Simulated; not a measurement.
# Hg2P2Lu, r2SCAN: a self-consistent calculation at fixed positions

Program: an electronic-structure code (development build), plane waves with its own PAW datasets. The cell is a known structure type with other elements put in, then strained and with its atoms displaced. It was generated, and needn't be a real material.

## Input

Lengths are in Å, energies in eV and positions fractional. Keys for the starting density, mixing and convergence are left out.

```yaml
crystal:
  lattice:
    - [2.162523, 3.749554, -0.000702]
    - [-2.166939, 3.752104, -0.003554]
    - [0.004766, -0.004107, 7.269585]
  atoms:
    - { symbol: Hg, position: [0.322861, 0.339681, 0.635406] }
    - { symbol: Hg, position: [0.6545, 0.696869, 0.36147] }
    - { symbol: P, position: [0.352755, 0.305351, 0.2737] }
    - { symbol: P, position: [0.644762, 0.637222, 0.751728] }
    - { symbol: Lu, position: [0.965922, 0.04554, 0.975064] }
kpoints:
  mp_grid: { grid: [5, 5, 3], shift: [0.5, 0.0, 0.5] }
magnetization:
  spin_polarized: false
scf:
  occupations: { method: fermi_dirac }
  lower_state_search: "off"
hamiltonian:
  pseudopotentials: { kind: paw }
  xc: r2scan
basis:
  ecutwfc: 500
```

## Result

- Free energy: -43918.0323 eV per cell, -8783.6065 eV per atom (its zero depends on the PAW datasets)
- Energy extrapolated to zero smearing: -43917.9813 eV per cell
- Valence electrons: 75
- k-points at the start of the run: 38
- Spin: not polarised

Electrons near each atom are the smooth valence density's integral over a sphere (radii in Å: Hg 1.40, P 1.39, Lu 1.40). The spheres may overlap, only waves up to 11 Å⁻¹ are summed, and the values aren't ionic charges.

| Atom | Electrons |
|---|---|
| Hg 1 | 18.72 |
| Hg 2 | 18.71 |
| P 3 | 4.57 |
| P 4 | 4.58 |
| Lu 5 | 22.64 |

Long-wave Fourier components of the smooth valence density, as its integral over the cell times exp(-iG·r), in electrons:

| h k l | d, Å | Re | Im |
|---|---|---|---|
| 0 0 1 | 7.270 | -1.73 | 3.41 |
| 0 1 0 | 3.752 | 3.09 | -4.46 |
| 1 1 0 | 3.751 | 0.80 | -1.09 |
| 1 0 0 | 3.748 | 0.72 | 3.03 |
| 0 0 2 | 3.635 | 8.63 | 6.59 |
| 0 1 -1 | 3.336 | 9.30 | -5.40 |
| 1 1 -1 | 3.335 | 40.6 | -6.66 |
| 1 0 1 | 3.332 | 40.0 | 8.98 |
| 1 1 1 | 3.332 | 15.0 | 2.20 |
| 0 1 1 | 3.332 | 40.3 | -5.49 |
| 1 0 -1 | 3.330 | 12.8 | 0.83 |
| 0 1 -2 | 2.613 | 34.7 | -11.3 |
| 1 1 -2 | 2.612 | -0.51 | -4.50 |
| 1 0 2 | 2.610 | -1.80 | 6.09 |

This state isn't known to be the ground state.
